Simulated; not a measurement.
# Pd3Tm, r2SCAN +U: a self-consistent calculation at fixed positions

Program: an electronic-structure code (development build), plane waves with its own PAW datasets. The cell is a known structure type with other elements put in, then strained and with its atoms displaced. It was generated, and needn't be a real material.

## Input

Lengths are in Å, energies in eV and positions fractional. Keys for the starting density, mixing and convergence are left out.

```yaml
crystal:
  lattice:
    - [4.18053, 0.062825, -0.060855]
    - [0.062825, 4.038467, 0.237057]
    - [-0.060855, 0.237057, 4.297816]
  atoms:
    - { symbol: Pd, position: [0.043332, 0.504825, 0.524011] }
    - { symbol: Pd, position: [0.502391, 0.963165, 0.490181] }
    - { symbol: Pd, position: [0.481037, 0.509845, 0.936684] }
    - { symbol: Tm, position: [0.985132, 0.994326, 0.984649] }
kpoints:
  mp_grid: { grid: [4, 5, 4], shift: [0.5, 0.5, 0.0] }
magnetization:
  spin_polarized: false
scf:
  occupations: { method: cold, width: 0.075 }
hamiltonian:
  pseudopotentials: { kind: paw }
  xc: r2scan
  hubbard:
    projectors: all-electron-ortho-atomic
    sites:
      - { species: Pd, l: d, u_eff: 3.13 }
      - { species: Tm, l: f, u_eff: 4.31 }
basis:
  ecutwfc: 500
```

## Result

- Free energy: -33877.9044 eV per cell, -8469.4761 eV per atom (its zero depends on the PAW datasets)
- Energy extrapolated to zero smearing: -33877.8994 eV per cell
- Valence electrons: 77
- k-points at the start of the run: 40
- Spin: not polarised

Electrons near each atom are the smooth valence density's integral over a sphere (radii in Å: Pd 1.40, Tm 1.40). The spheres may overlap, only waves up to 11 Å⁻¹ are summed, and the values aren't ionic charges.

| Atom | Electrons |
|---|---|
| Pd 1 | 17.45 |
| Pd 2 | 17.42 |
| Pd 3 | 17.47 |
| Tm 4 | 20.84 |

Eigenvalues of the Hubbard occupation matrices (for one spin):

- Pd 1 4d: 0.95 0.95 0.96 0.96 0.97
- Pd 2 4d: 0.95 0.95 0.96 0.96 0.97
- Pd 3 4d: 0.95 0.95 0.96 0.96 0.97
- Tm 4 4f: 0.20 1.00 1.00 1.00 1.00 1.00 1.00

Long-wave Fourier components of the smooth valence density, as its integral over the cell times exp(-iG·r), in electrons:

| h k l | d, Å | Re | Im |
|---|---|---|---|
| 0 0 1 | 4.275 | 2.95 | 8.67 |
| 1 0 0 | 4.178 | 3.44 | -3.62 |
| 0 1 0 | 4.018 | 3.58 | 5.16 |
| 0 1 1 | 3.110 | 4.81 | -7.50 |
| 1 0 -1 | 3.036 | 4.47 | 3.68 |
| 1 1 0 | 2.945 | 4.60 | 3.62 |
| 1 0 1 | 2.942 | 6.20 | 2.51 |
| 1 -1 0 | 2.849 | 4.43 | 8.33 |
| 0 1 -1 | 2.774 | 5.13 | 3.43 |
| 1 1 1 | 2.498 | 40.9 | 5.83 |
| 1 -1 -1 | 2.491 | 42.8 | -6.51 |
| 1 1 -1 | 2.358 | 40.4 | -2.61 |
| 1 -1 1 | 2.266 | 37.0 | 1.81 |
| 0 0 2 | 2.138 | 33.8 | 6.80 |

This state isn't known to be the ground state.
